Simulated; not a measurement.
# Ba2CaBeCl6, BLYP with spin-orbit coupling: a self-consistent calculation at fixed positions

Program: an electronic-structure code (development build), plane waves with its own PAW datasets. The cell is a known structure type with other elements put in, at an estimated volume. It was generated, and needn't be a real material.

## Input

Lengths are in Å, energies in eV and positions fractional. Keys for the starting density, mixing and convergence are left out.

```yaml
crystal:
  lattice:
    - [0.0, 4.955671, 4.955671]
    - [4.955671, 0.0, 4.955671]
    - [4.955671, 4.955671, 0.0]
  atoms:
    - { symbol: Ba, position: [0.25, 0.25, 0.25] }
    - { symbol: Ba, position: [0.75, 0.75, 0.75] }
    - { symbol: Ca, position: [0.0, 0.0, 0.0] }
    - { symbol: Be, position: [0.5, 0.5, 0.5] }
    - { symbol: Cl, position: [0.72814, 0.27186, 0.27186] }
    - { symbol: Cl, position: [0.27186, 0.72814, 0.27186] }
    - { symbol: Cl, position: [0.27186, 0.72814, 0.72814] }
    - { symbol: Cl, position: [0.72814, 0.27186, 0.72814] }
    - { symbol: Cl, position: [0.27186, 0.27186, 0.72814] }
    - { symbol: Cl, position: [0.72814, 0.72814, 0.27186] }
kpoints:
  mp_grid: { grid: [3, 3, 3], shift: [0.0, 0.0, 0.0] }
magnetization:
  noncollinear: true
  spin_orbit: true
scf:
  occupations: { method: fermi_dirac }
hamiltonian:
  pseudopotentials: { kind: paw_fr }
  xc: blyp
total_charge: -2
basis:
  ecutwfc: 420
```

## Result

- Free energy: -20364.6041 eV per cell, -2036.4604 eV per atom (its zero depends on the PAW datasets)
- Energy extrapolated to zero smearing: -20364.4370 eV per cell
- Valence electrons: 76
- k-points at the start of the run: 4
- Spin: spinor wavefunctions, with every site's spin moment under 0.01 μB

Electrons near each atom are the smooth valence density's integral over a sphere (radii in Å: Ba 1.40, Ca 1.40, Be 1.31, Cl 1.28). The spheres may overlap, only waves up to 11 Å⁻¹ are summed, and the values aren't ionic charges.

| Atom | Electrons |
|---|---|
| Ba 1 | 7.51 |
| Ba 2 | 7.51 |
| Ca 3 | 8.76 |
| Be 4 | 2.02 |
| Cl 5 | 6.34 |
| Cl 6 | 6.34 |
| Cl 7 | 6.34 |
| Cl 8 | 6.34 |
| Cl 9 | 6.34 |
| Cl 10 | 6.34 |

Long-wave Fourier components of the smooth valence density, as its integral over the cell times exp(-iG·r), in electrons:

| h k l | d, Å | Re | Im |
|---|---|---|---|
| 0 0 1 | 5.722 | 2.09 | 0.00 |
| 0 1 0 | 5.722 | 2.09 | 0.00 |
| 1 0 0 | 5.722 | 2.09 | 0.00 |
| 1 1 1 | 5.722 | 2.09 | 0.00 |
| 0 1 1 | 4.956 | 7.38 | 0.00 |
| 1 0 1 | 4.956 | 7.38 | 0.00 |
| 1 1 0 | 4.956 | 7.38 | 0.00 |
| 1 2 1 | 3.504 | 7.93 | 0.00 |
| 2 1 1 | 3.504 | 7.93 | 0.00 |
| 0 1 -1 | 3.504 | 7.93 | 0.00 |
| 1 0 -1 | 3.504 | 7.93 | 0.00 |
| 1 1 2 | 3.504 | 7.93 | 0.00 |
| 1 -1 0 | 3.504 | 7.93 | 0.00 |
| 0 1 2 | 2.988 | 6.10 | 0.00 |

This state isn't known to be the ground state.
